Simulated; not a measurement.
# KCu2Se2, a composed functional: a self-consistent calculation at fixed positions

Program: an electronic-structure code (development build), plane waves with its own PAW datasets. The cell is strained, with displaced atoms. It was generated, and needn't be a real material.

## Input

Lengths are in Å, energies in eV and positions fractional. Keys for the starting density, mixing and convergence are left out.

```yaml
crystal:
  lattice:
    - [-2.890968, 2.956878, -0.129804]
    - [3.108469, -0.095242, 6.907275]
    - [2.933559, 2.99926, 0.032821]
  atoms:
    - { symbol: K, position: [0.521416, 0.030561, 0.46801], spin: 0.0 }
    - { symbol: Cu, position: [0.239818, 0.473991, 0.251279], spin: 1.0 }
    - { symbol: Cu, position: [0.725951, 0.479349, 0.717549], spin: 1.0 }
    - { symbol: Se, position: [0.1158, 0.280539, 0.859], spin: 0.0 }
    - { symbol: Se, position: [0.875144, 0.729328, 0.100557], spin: 0.0 }
kpoints:
  mp_grid: { grid: [5, 3, 5], shift: [0, 0, 0] }
magnetization:
  spin_polarized: true
scf:
  occupations: { method: fermi_dirac, width: 0.023 }
hamiltonian:
  pseudopotentials: { kind: paw }
  xc:
    exchange: pbe
    correlation: pbe
    exx: { coeff: 0.292, omega: 0.258 }
basis:
  ecutwfc: 420
```

## Result

- Free energy: -25730.9694 eV per cell, -5146.1939 eV per atom (its zero depends on the PAW datasets)
- Energy extrapolated to zero smearing: -25730.9679 eV per cell
- Valence electrons: 79
- k-points at the start of the run: 38
- Spin: collinear
- Total spin moment of the cell: about -0.1 μB

Electrons near each atom are the smooth valence density's integral over a sphere (radii in Å: K 1.40, Cu 1.40, Se 1.40). The spheres may overlap, only waves up to 11 Å⁻¹ are summed, and the values aren't ionic charges. The spin moments are the program's own, from other spheres that don't overlap.

| Atom | Electrons | Spin moment, μB |
|---|---|---|
| K 1 | 7.85 | 0.00 |
| Cu 2 | 18.40 | -0.01 |
| Cu 3 | 18.40 | -0.01 |
| Se 4 | 15.14 | -0.01 |
| Se 5 | 14.91 | -0.04 |

Long-wave Fourier components of the smooth valence density, as its integral over the cell times exp(-iG·r), in electrons:

| h k l | d, Å | Re | Im |
|---|---|---|---|
| 0 1 0 | 6.815 | -32.5 | -6.53 |
| 0 1 1 | 4.028 | 10.9 | 2.02 |
| 1 -1 0 | 4.023 | 10.0 | 0.42 |
| 0 0 1 | 3.989 | 8.82 | 0.77 |
| 1 0 0 | 3.882 | 10.8 | 1.19 |
| 0 2 0 | 3.408 | 12.3 | 8.19 |
| 1 -2 0 | 3.157 | -27.7 | -2.70 |
| 0 2 1 | 3.108 | -27.2 | -1.20 |
| 0 1 -1 | 3.056 | -18.4 | 4.86 |
| 1 0 1 | 2.977 | -1.79 | -2.19 |
| 1 1 0 | 2.962 | -21.0 | 1.81 |
| 1 -1 -1 | 2.909 | -2.90 | 1.84 |
| 1 -1 1 | 2.762 | 28.9 | 2.22 |
| 1 -2 -1 | 2.732 | 23.9 | -7.32 |

This state isn't known to be the ground state.
